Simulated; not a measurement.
# Cu4O8H4, PBE +U: a self-consistent calculation at fixed positions

Program: an electronic-structure code (development build), plane waves with its own PAW datasets. The cell is a known structure type with other elements put in, at an estimated volume. It was generated, and needn't be a real material.

## Input

Lengths are in Å, energies in eV and positions fractional. Keys for the starting density, mixing and convergence are left out.

```yaml
crystal:
  lattice:
    - [4.91595676, 0.0, 0.0]
    - [0.0, 8.69139445, 0.0]
    - [0.0, 0.0, 3.02823691]
  atoms:
    - { symbol: Cu, position: [0.0, 0.13085, 0.0] }
    - { symbol: Cu, position: [0.0, 0.63085, 0.0] }
    - { symbol: Cu, position: [0.5, 0.36915, 0.5] }
    - { symbol: Cu, position: [0.5, 0.86915, 0.5] }
    - { symbol: O, position: [0.3788, 0.2407, 0.0] }
    - { symbol: O, position: [0.3788, 0.7407, 0.0] }
    - { symbol: O, position: [0.8788, 0.2593, 0.5] }
    - { symbol: O, position: [0.8788, 0.7593, 0.5] }
    - { symbol: O, position: [0.6708, 0.0071, 0.0] }
    - { symbol: O, position: [0.6708, 0.5071, 0.0] }
    - { symbol: O, position: [0.1708, 0.4929, 0.5] }
    - { symbol: O, position: [0.1708, 0.9929, 0.5] }
    - { symbol: H, position: [0.5275, 0.1055, 0.0] }
    - { symbol: H, position: [0.5275, 0.6055, 0.0] }
    - { symbol: H, position: [0.0275, 0.3945, 0.5] }
    - { symbol: H, position: [0.0275, 0.8945, 0.5] }
kpoints:
  mp_grid: { grid: [4, 2, 6], shift: [0.5, 0.5, 0.5] }
magnetization:
  spin_polarized: true
scf:
  occupations: { method: cold, width: 0.1175 }
hamiltonian:
  pseudopotentials: { kind: paw }
  xc: pbe
  hubbard:
    projectors: all-electron-ortho-atomic
    sites: [{ species: Cu, l: d, u_eff: 4.65 }]
basis:
  ecutwfc: 420
```

## Result

- Free energy: -31087.5323 eV per cell, -1942.9708 eV per atom (its zero depends on the PAW datasets)
- Energy extrapolated to zero smearing: -31087.5323 eV per cell
- Valence electrons: 128
- k-points at the start of the run: 24 (the crystal's symmetry wasn't imposed)
- Spin: collinear
- Total spin moment of the cell: about 0.0 μB

Electrons near each atom are the smooth valence density's integral over a sphere (radii in Å: Cu 1.40, O 0.95, H 0.66). The spheres may overlap, only waves up to 11 Å⁻¹ are summed, and the values aren't ionic charges. The spin moments are the program's own, from other spheres that don't overlap.

| Atom | Electrons | Spin moment, μB |
|---|---|---|
| Cu 1 | 19.03 | -0.74 |
| Cu 2 | 19.03 | -0.74 |
| Cu 3 | 19.03 | 0.74 |
| Cu 4 | 19.03 | 0.74 |
| O 5 | 5.60 | 0.16 |
| O 6 | 5.60 | 0.16 |
| O 7 | 5.60 | -0.16 |
| O 8 | 5.60 | -0.16 |
| O 9 | 5.71 | 0.06 |
| O 10 | 5.71 | 0.06 |
| O 11 | 5.71 | -0.06 |
| O 12 | 5.71 | -0.06 |
| H 13 | 0.85 | 0.00 |
| H 14 | 0.85 | 0.00 |
| H 15 | 0.85 | 0.00 |
| H 16 | 0.85 | 0.00 |

Long-wave Fourier components of the smooth valence density, as its integral over the cell times exp(-iG·r), in electrons:

| h k l | d, Å | Re | Im |
|---|---|---|---|
| 0 2 0 | 4.346 | -4.07 | 0.00 |
| 1 2 0 | 3.256 | 0.38 | -54.8 |
| 1 -2 0 | 3.256 | -0.38 | 54.8 |
| 1 0 1 | 2.578 | 32.7 | 3.30 |
| 1 0 -1 | 2.578 | 32.7 | 3.30 |
| 0 2 1 | 2.485 | 0.00 | -57.1 |
| 0 2 -1 | 2.485 | 0.00 | -57.1 |
| 2 0 0 | 2.458 | 46.1 | 1.72 |
| 1 2 1 | 2.217 | -0.67 | 21.3 |
| 1 2 -1 | 2.217 | -0.67 | 21.3 |
| 1 -2 1 | 2.217 | -0.67 | 21.3 |
| 1 -2 -1 | 2.217 | -0.67 | 21.3 |
| 0 4 0 | 2.173 | -22.8 | 0.00 |
| 2 2 0 | 2.139 | -10.9 | -24.0 |

This state isn't known to be the ground state.
